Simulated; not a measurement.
# H4PtNa2, revPBE0: a self-consistent calculation at fixed positions

Program: an electronic-structure code (development build), plane waves with its own PAW datasets. The cell matches entry 8104240 of the Crystallography Open Database, at 1.029 times its volume per atom.

## Input

Lengths are in Å, energies in eV and positions fractional. Keys for the starting density, mixing and convergence are left out.

```yaml
crystal:
  lattice:
    - [-2.659941, 2.659941, 3.432182]
    - [2.659941, -2.659941, 3.432182]
    - [2.659941, 2.659941, -3.432182]
  atoms:
    - { symbol: H, position: [0.214, 0.214, 0.428] }
    - { symbol: H, position: [0.214, 0.786, 0.0] }
    - { symbol: H, position: [0.786, 0.786, 0.572] }
    - { symbol: H, position: [0.786, 0.214, 0.0] }
    - { symbol: Pt, position: [0.0, 0.0, 0.0] }
    - { symbol: Na, position: [0.75, 0.25, 0.5] }
    - { symbol: Na, position: [0.25, 0.75, 0.5] }
kpoints:
  mp_grid: { grid: [3, 3, 3], shift: [0, 0, 0] }
magnetization:
  spin_polarized: false
scf:
  occupations: { method: cold, width: 0.1012 }
hamiltonian:
  pseudopotentials: { kind: paw }
  xc: revpbe0
basis:
  ecutwfc: 420
```

## Result

The hybrid ran on the mesh above. Its free energy and density were then corrected to a 4×4×5 mesh, by adding the change that a revPBE run showed between the two meshes.

- Free energy: -15572.9483 eV per cell, -2224.7069 eV per atom (its zero depends on the PAW datasets)
- Valence electrons: 40
- k-points at the start of the run: 6
- Spin: not polarised

Electrons near each atom are the smooth valence density's integral over a sphere (radii in Å: H 0.66, Pt 1.40, Na 1.40). The spheres may overlap, only waves up to 11 Å⁻¹ are summed, and the values aren't ionic charges.

| Atom | Electrons |
|---|---|
| H 1 | 0.74 |
| H 2 | 0.74 |
| H 3 | 0.74 |
| H 4 | 0.74 |
| Pt 5 | 17.52 |
| Na 6 | 8.22 |
| Na 7 | 8.22 |

Long-wave Fourier components of the smooth valence density, as its integral over the cell times exp(-iG·r), in electrons:

| h k l | d, Å | Re | Im |
|---|---|---|---|
| 0 1 0 | 4.205 | 14.6 | 0.00 |
| 0 1 -1 | 4.205 | 14.6 | 0.00 |
| 1 0 0 | 4.205 | 14.6 | 0.00 |
| 1 0 -1 | 4.205 | 14.6 | 0.00 |
| 0 0 1 | 3.762 | -1.33 | 0.00 |
| 1 -1 0 | 3.762 | -1.33 | 0.00 |
| 1 1 -1 | 3.432 | 1.35 | 0.00 |
| 1 -1 1 | 2.660 | 19.9 | 0.00 |
| 1 -1 -1 | 2.660 | 19.9 | 0.00 |
| 0 2 -1 | 2.535 | 21.5 | 0.00 |
| 1 1 0 | 2.535 | 21.5 | 0.00 |
| 1 1 -2 | 2.535 | 21.5 | 0.00 |
| 2 0 -1 | 2.535 | 21.5 | 0.00 |
| 0 1 1 | 2.248 | 7.16 | 0.00 |

This state isn't known to be the ground state.
